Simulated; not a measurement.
# Cs2YBr6Na, a composed functional: a self-consistent calculation at fixed positions

Program: an electronic-structure code (development build), plane waves with its own PAW datasets. The cell is a known structure type with other elements put in, then strained and with its atoms displaced. It was generated, and needn't be a real material.

## Input

Lengths are in Å, energies in eV and positions fractional. Keys for the starting density, mixing and convergence are left out.

```yaml
crystal:
  lattice:
    - [0.028313, 5.557828, 5.530929]
    - [5.339353, -0.13046, 5.689703]
    - [5.357983, 5.735231, -0.14909]
  atoms:
    - { symbol: Cs, position: [0.244894, 0.220811, 0.294639] }
    - { symbol: Cs, position: [0.772185, 0.715825, 0.758941] }
    - { symbol: "Y", position: [0.985507, 0.998512, 0.002697] }
    - { symbol: Br, position: [0.774595, 0.209007, 0.268014] }
    - { symbol: Br, position: [0.217195, 0.762904, 0.257347] }
    - { symbol: Br, position: [0.268856, 0.803404, 0.751874] }
    - { symbol: Br, position: [0.756881, 0.25595, 0.745756] }
    - { symbol: Br, position: [0.252482, 0.256526, 0.759992] }
    - { symbol: Br, position: [0.76412, 0.740119, 0.243874] }
    - { symbol: Na, position: [0.475638, 0.480788, 0.528586] }
kpoints:
  mp_grid: { grid: [3, 3, 3], shift: [0.5, 0.5, 0.5] }
magnetization:
  spin_polarized: false
scf:
  occupations: { method: fermi_dirac }
  lower_state_search: "off"
hamiltonian:
  pseudopotentials: { kind: paw }
  xc: { exchange: slater, correlation: lda }
basis:
  ecutwfc: 420
```

## Result

- Free energy: -32402.6113 eV per cell, -3240.2611 eV per atom (its zero depends on the PAW datasets)
- Energy extrapolated to zero smearing: -32402.6113 eV per cell
- Valence electrons: 80
- k-points at the start of the run: 14
- Spin: not polarised

Electrons near each atom are the smooth valence density's integral over a sphere (radii in Å: Cs 1.40, Y 1.40, Br 1.40, Na 1.40). The spheres may overlap, only waves up to 11 Å⁻¹ are summed, and the values aren't ionic charges.

| Atom | Electrons |
|---|---|
| Cs 1 | 6.66 |
| Cs 2 | 6.66 |
| Y 3 | 9.03 |
| Br 4 | 6.16 |
| Br 5 | 6.10 |
| Br 6 | 6.21 |
| Br 7 | 6.10 |
| Br 8 | 6.10 |
| Br 9 | 6.09 |
| Na 10 | 8.33 |

Long-wave Fourier components of the smooth valence density, as its integral over the cell times exp(-iG·r), in electrons:

| h k l | d, Å | Re | Im |
|---|---|---|---|
| 0 0 1 | 6.554 | -1.02 | 1.56 |
| 0 1 0 | 6.524 | 3.72 | -1.13 |
| 1 1 1 | 6.340 | 3.86 | -0.70 |
| 1 0 0 | 6.296 | 4.01 | -0.47 |
| 1 0 1 | 5.705 | 15.0 | -0.51 |
| 1 1 0 | 5.679 | 14.0 | 0.04 |
| 0 1 1 | 5.334 | 15.1 | -0.59 |
| 0 1 -1 | 4.138 | 13.4 | 6.33 |
| 2 1 1 | 3.920 | 13.7 | -0.61 |
| 1 1 2 | 3.913 | 14.7 | 0.01 |
| 1 2 1 | 3.892 | 15.6 | 5.76 |
| 1 0 -1 | 3.884 | 13.7 | 5.81 |
| 1 -1 0 | 3.880 | 14.7 | -2.38 |
| 1 0 2 | 3.476 | -0.54 | 1.54 |

This state isn't known to be the ground state.
